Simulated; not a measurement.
# Au2Ca4Co2, PBE: a self-consistent calculation at fixed positions

Program: an electronic-structure code (development build), plane waves with its own PAW datasets. The cell is a known structure type with other elements put in, then strained and with its atoms displaced. It was generated, and needn't be a real material.

## Input

Lengths are in Å, energies in eV and positions fractional. Keys for the starting density, mixing and convergence are left out.

```yaml
crystal:
  lattice:
    - [3.726131, 0.034365, -0.012476]
    - [1.776399, -9.375387, -0.038358]
    - [0.017136, -0.017493, -5.135142]
  atoms:
    - { symbol: Au, position: [0.020194, 0.912708, 0.781589] }
    - { symbol: Au, position: [0.996951, 0.076889, 0.253369] }
    - { symbol: Ca, position: [0.174277, 0.572958, 0.740037] }
    - { symbol: Ca, position: [0.754399, 0.435352, 0.242116] }
    - { symbol: Co, position: [0.811053, 0.387508, 0.717812] }
    - { symbol: Co, position: [0.182668, 0.612245, 0.300087] }
    - { symbol: Ca, position: [0.397598, 0.20378, 0.774685] }
    - { symbol: Ca, position: [0.615208, 0.798407, 0.234901] }
kpoints:
  mp_grid: { grid: [5, 2, 4], shift: [0.5, 0.0, 0.5] }
magnetization:
  spin_polarized: false
scf:
  occupations: { method: fermi_dirac }
  lower_state_search: "off"
hamiltonian:
  pseudopotentials: { kind: paw }
  xc: pbe
basis:
  ecutwfc: 420
```

## Result

- Free energy: -43816.2254 eV per cell, -5477.0282 eV per atom (its zero depends on the PAW datasets)
- Energy extrapolated to zero smearing: -43816.1303 eV per cell
- Valence electrons: 112
- k-points at the start of the run: 20
- Spin: not polarised

Electrons near each atom are the smooth valence density's integral over a sphere (radii in Å: Au 1.40, Ca 1.40, Co 1.39). The spheres may overlap, only waves up to 11 Å⁻¹ are summed, and the values aren't ionic charges.

| Atom | Electrons |
|---|---|
| Au 1 | 17.74 |
| Au 2 | 17.73 |
| Ca 3 | 8.89 |
| Ca 4 | 8.84 |
| Co 5 | 16.72 |
| Co 6 | 16.78 |
| Ca 7 | 8.59 |
| Ca 8 | 8.60 |

Long-wave Fourier components of the smooth valence density, as its integral over the cell times exp(-iG·r), in electrons:

| h k l | d, Å | Re | Im |
|---|---|---|---|
| 0 1 0 | 9.391 | -5.13 | 1.41 |
| 0 0 1 | 5.135 | -3.13 | 0.06 |
| 0 2 0 | 4.696 | 18.0 | 0.70 |
| 0 1 1 | 4.519 | 20.3 | -1.11 |
| 0 1 -1 | 4.492 | -2.91 | 0.91 |
| 1 0 0 | 3.667 | 31.3 | -0.14 |
| 1 1 0 | 3.642 | 24.4 | 0.64 |
| 0 2 1 | 3.477 | -33.2 | 2.23 |
| 0 2 -1 | 3.453 | 30.3 | 6.49 |
| 1 -1 0 | 3.228 | -5.80 | -4.24 |
| 1 2 0 | 3.176 | -11.4 | -1.67 |
| 0 3 0 | 3.130 | 1.77 | 0.53 |
| 1 0 1 | 2.992 | -4.88 | 2.89 |
| 1 1 1 | 2.982 | -4.66 | -1.91 |

This state isn't known to be the ground state.
